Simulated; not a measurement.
# Cu2Se2Fe2O2, PBE +U with spin-orbit coupling: a self-consistent calculation at fixed positions

Program: an electronic-structure code (development build), plane waves with its own PAW datasets. The cell is a known structure type with other elements put in, at an estimated volume. It was generated, and needn't be a real material.

## Input

Lengths are in Å, energies in eV and positions fractional. Keys for the starting density, mixing and convergence are left out.

```yaml
crystal:
  lattice:
    - [3.911288, 0.0, 0.0]
    - [0.0, 3.911288, 0.0]
    - [0.0, 0.0, 8.847191]
  atoms:
    - { symbol: Cu, position: [0.75, 0.25, 0.5], spin: 1, spin_axis: [0.0, 0.0, 1.0] }
    - { symbol: Cu, position: [0.25, 0.75, 0.5], spin: -1, spin_axis: [0.0, 0.0, 1.0] }
    - { symbol: Se, position: [0.25, 0.25, 0.3442] }
    - { symbol: Se, position: [0.75, 0.75, 0.6558] }
    - { symbol: Fe, position: [0.25, 0.75, 0.0], spin: 4, spin_axis: [0.0, 0.0, 1.0] }
    - { symbol: Fe, position: [0.75, 0.25, 0.0], spin: -4, spin_axis: [0.0, 0.0, 1.0] }
    - { symbol: O, position: [0.25, 0.25, 0.9256] }
    - { symbol: O, position: [0.75, 0.75, 0.0744] }
kpoints:
  mp_grid: { grid: [5, 5, 2], shift: [0.5, 0.5, 0.0] }
magnetization:
  noncollinear: true
  spin_orbit: true
scf:
  occupations: { method: fermi_dirac, width: 0.0597 }
hamiltonian:
  pseudopotentials: { kind: paw_fr }
  xc: pbe
  hubbard:
    projectors: all-electron-ortho-atomic
    sites:
      - { species: Cu, l: d, u_eff: 2.46 }
      - { species: Fe, l: d, u_eff: 6.58 }
basis:
  ecutwfc: 420
```

## Result

- Free energy: -34279.7676 eV per cell, -4284.9709 eV per atom (its zero depends on the PAW datasets)
- Energy extrapolated to zero smearing: -34279.7422 eV per cell
- Valence electrons: 114
- k-points at the start of the run: 12
- Spin: spinor wavefunctions
- Total spin moment of the cell: about (0.0, 0.0, 0.0) μB

Electrons near each atom are the smooth valence density's integral over a sphere (radii in Å: Cu 1.40, Se 1.40, Fe 1.40, O 0.95). The spheres may overlap, only waves up to 11 Å⁻¹ are summed, and the values aren't ionic charges. The spin moments are the program's own, under a smooth weight round each atom that overlaps its neighbours', so an atom can show some of a neighbour's spin and they needn't add up to the total.

| Atom | Electrons | Spin moment (x, y, z), μB |
|---|---|---|
| Cu 1 | 18.76 | 0.00, 0.00, 0.00 |
| Cu 2 | 18.76 | 0.00, 0.00, 0.00 |
| Se 3 | 15.04 | 0.00, 0.00, 0.00 |
| Se 4 | 15.04 | 0.00, 0.00, 0.00 |
| Fe 5 | 15.43 | 0.00, 0.00, 3.47 |
| Fe 6 | 15.43 | 0.00, 0.00, -3.47 |
| O 7 | 5.71 | 0.00, 0.00, 0.00 |
| O 8 | 5.71 | 0.00, 0.00, 0.00 |

Eigenvalues of the Hubbard occupation matrices (spin and orbital together):

- Cu 1 3d: 0.96 0.96 0.96 0.96 0.96 0.97 0.99 0.99 0.99 0.99
- Cu 2 3d: 0.96 0.96 0.96 0.96 0.96 0.97 0.99 0.99 0.99 0.99
- Fe 5 3d: 0.04 0.04 0.05 0.13 0.97 0.99 0.99 0.99 1.00 1.00
- Fe 6 3d: 0.04 0.04 0.05 0.13 0.97 0.99 0.99 0.99 1.00 1.00

Long-wave Fourier components of the smooth valence density, as its integral over the cell times exp(-iG·r), in electrons:

| h k l | d, Å | Re | Im |
|---|---|---|---|
| 0 0 1 | 8.847 | -12.8 | 0.00 |
| 0 0 2 | 4.424 | 56.0 | 0.00 |
| 0 1 1 | 3.577 | -15.3 | 0.00 |
| 0 1 -1 | 3.577 | 15.3 | 0.00 |
| 1 0 1 | 3.577 | -15.3 | 0.00 |
| 1 0 -1 | 3.577 | 15.3 | 0.00 |
| 0 0 3 | 2.949 | 15.8 | 0.00 |
| 0 1 2 | 2.930 | 26.9 | 0.00 |
| 0 1 -2 | 2.930 | -26.9 | 0.00 |
| 1 0 2 | 2.930 | 26.9 | 0.00 |
| 1 0 -2 | 2.930 | -26.9 | 0.00 |
| 1 1 0 | 2.766 | 20.5 | 0.00 |
| 1 -1 0 | 2.766 | -20.5 | 0.00 |
| 1 1 1 | 2.640 | -2.57 | 0.00 |

This state isn't known to be the ground state.
